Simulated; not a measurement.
# Ti2O4, r2SCAN +U: a self-consistent calculation at fixed positions

Program: an electronic-structure code (development build), plane waves with its own PAW datasets. The cell is strained, with displaced atoms. It was generated, and needn't be a real material.

## Input

Lengths are in Å, energies in eV and positions fractional. Keys for the starting density, mixing and convergence are left out.

```yaml
crystal:
  lattice:
    - [-1.91472383, 1.90453256, 4.78570566]
    - [1.9006057, -1.89696467, 4.77708598]
    - [1.91462887, 1.8968697, -4.7826976]
  atoms:
    - { symbol: Ti, position: [0.01989484, 0.0190834, 0.02390712], spin: 1.0 }
    - { symbol: Ti, position: [0.7219436, 0.29107898, 0.48364026], spin: 1.0 }
    - { symbol: O, position: [0.206457, 0.19592083, 0.02364562], spin: 0.0 }
    - { symbol: O, position: [0.92510817, 0.43236869, 0.48497121], spin: 0.0 }
    - { symbol: O, position: [0.57440709, 0.03142106, 0.47608486], spin: 0.0 }
    - { symbol: O, position: [0.81410824, 0.77026887, 0.95667288], spin: 0.0 }
kpoints:
  mp_grid: { grid: [5, 5, 7], shift: [0.5, 0.0, 0.0] }
magnetization:
  spin_polarized: true
scf:
  occupations: { method: fermi_dirac }
hamiltonian:
  pseudopotentials: { kind: paw }
  xc: r2scan
  hubbard:
    projectors: all-electron-ortho-atomic
    sites: [{ species: Ti, l: d, u_eff: 4.14 }]
basis:
  ecutwfc: 500
```

## Result

- Free energy: -7283.0562 eV per cell, -1213.8427 eV per atom (its zero depends on the PAW datasets)
- Energy extrapolated to zero smearing: -7283.0562 eV per cell
- Valence electrons: 48
- k-points at the start of the run: 88
- Spin: collinear, with every site's spin moment under 0.01 μB

Electrons near each atom are the smooth valence density's integral over a sphere (radii in Å: Ti 1.40, O 0.95). The spheres may overlap, only waves up to 11 Å⁻¹ are summed, and the values aren't ionic charges.

| Atom | Electrons |
|---|---|
| Ti 1 | 12.24 |
| Ti 2 | 13.12 |
| O 3 | 5.94 |
| O 4 | 5.99 |
| O 5 | 5.84 |
| O 6 | 5.96 |

Long-wave Fourier components of the smooth valence density, as its integral over the cell times exp(-iG·r), in electrons:

| h k l | d, Å | Re | Im |
|---|---|---|---|
| 1 1 -1 | 4.781 | -0.11 | 0.90 |
| 1 0 -1 | 3.547 | 13.1 | -13.1 |
| 0 1 0 | 3.540 | 8.46 | -11.4 |
| 1 0 0 | 3.534 | 9.67 | 11.1 |
| 0 1 -1 | 3.531 | 14.9 | 11.2 |
| 1 -1 0 | 2.693 | 0.55 | -3.31 |
| 0 0 1 | 2.693 | -0.20 | -2.19 |
| 2 1 -2 | 2.450 | -1.95 | -0.85 |
| 2 1 -1 | 2.444 | -1.29 | 0.91 |
| 1 2 -1 | 2.443 | 2.47 | -3.51 |
| 1 2 -2 | 2.441 | -4.49 | 1.48 |
| 2 2 -2 | 2.391 | 10.8 | -3.14 |
| 2 0 -1 | 2.350 | 2.38 | 2.27 |
| 1 1 -2 | 2.347 | 2.24 | -0.35 |

This state isn't known to be the ground state.
